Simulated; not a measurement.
# N, PBE: a self-consistent calculation at fixed positions

Program: an electronic-structure code (development build), plane waves with its own PAW datasets. The system is an isolated atom, molecule or cluster in a periodic box.

## Input

Lengths are in Å, energies in eV and positions fractional. Keys for the starting density, mixing and convergence are left out.

```yaml
crystal:
  lattice:
    - [8.594933, 0.0, 0.0]
    - [0.0, 7.440762, 0.0]
    - [0.0, 0.0, 5.994697]
  atoms:
    - { symbol: "N", position: [0.072742, 0.236753, 0.944204] }
kpoints:
  mp_grid: { grid: [1, 1, 1], shift: [0.0, 0.0, 0.0] }
magnetization:
  spin_polarized: false
scf:
  occupations: { method: fermi_dirac }
  lower_state_search: "off"
hamiltonian:
  pseudopotentials: { kind: paw }
  xc: pbe
basis:
  ecutwfc: 420
```

## Result

- Free energy: -376.0159 eV per cell, -376.0159 eV per atom (its zero depends on the PAW datasets)
- Energy extrapolated to zero smearing: -375.8080 eV per cell
- Valence electrons: 5
- k-points at the start of the run: 1
- Spin: not polarised

Electrons near each atom are the smooth valence density's integral over a sphere (radii in Å: N 1.02). The spheres may overlap, only waves up to 11 Å⁻¹ are summed, and the values aren't ionic charges.

| Atom | Electrons |
|---|---|
| N 1 | 3.99 |

Long-wave Fourier components of the smooth valence density, as its integral over the cell times exp(-iG·r), in electrons:

| h k l | d, Å | Re | Im |
|---|---|---|---|
| 1 0 0 | 8.595 | 4.21 | -2.07 |
| 0 1 0 | 7.441 | 0.38 | -4.58 |
| 0 0 1 | 5.995 | 4.13 | 1.51 |
| 1 1 0 | 5.626 | -1.58 | -4.02 |
| 1 -1 0 | 5.626 | 2.22 | 3.71 |
| 1 0 1 | 4.917 | 4.12 | -0.44 |
| 1 0 -1 | 4.917 | 2.86 | -3.00 |
| 0 1 1 | 4.668 | 1.71 | -3.69 |
| 0 1 -1 | 4.668 | -1.07 | -3.92 |
| 2 0 0 | 4.298 | 2.39 | -3.10 |
| 1 1 1 | 4.102 | -0.09 | -3.83 |
| 1 1 -1 | 4.102 | -2.54 | -2.87 |
| 1 -1 1 | 4.102 | 0.72 | 3.77 |
| 1 -1 -1 | 4.102 | 2.98 | 2.41 |

This state isn't known to be the ground state.
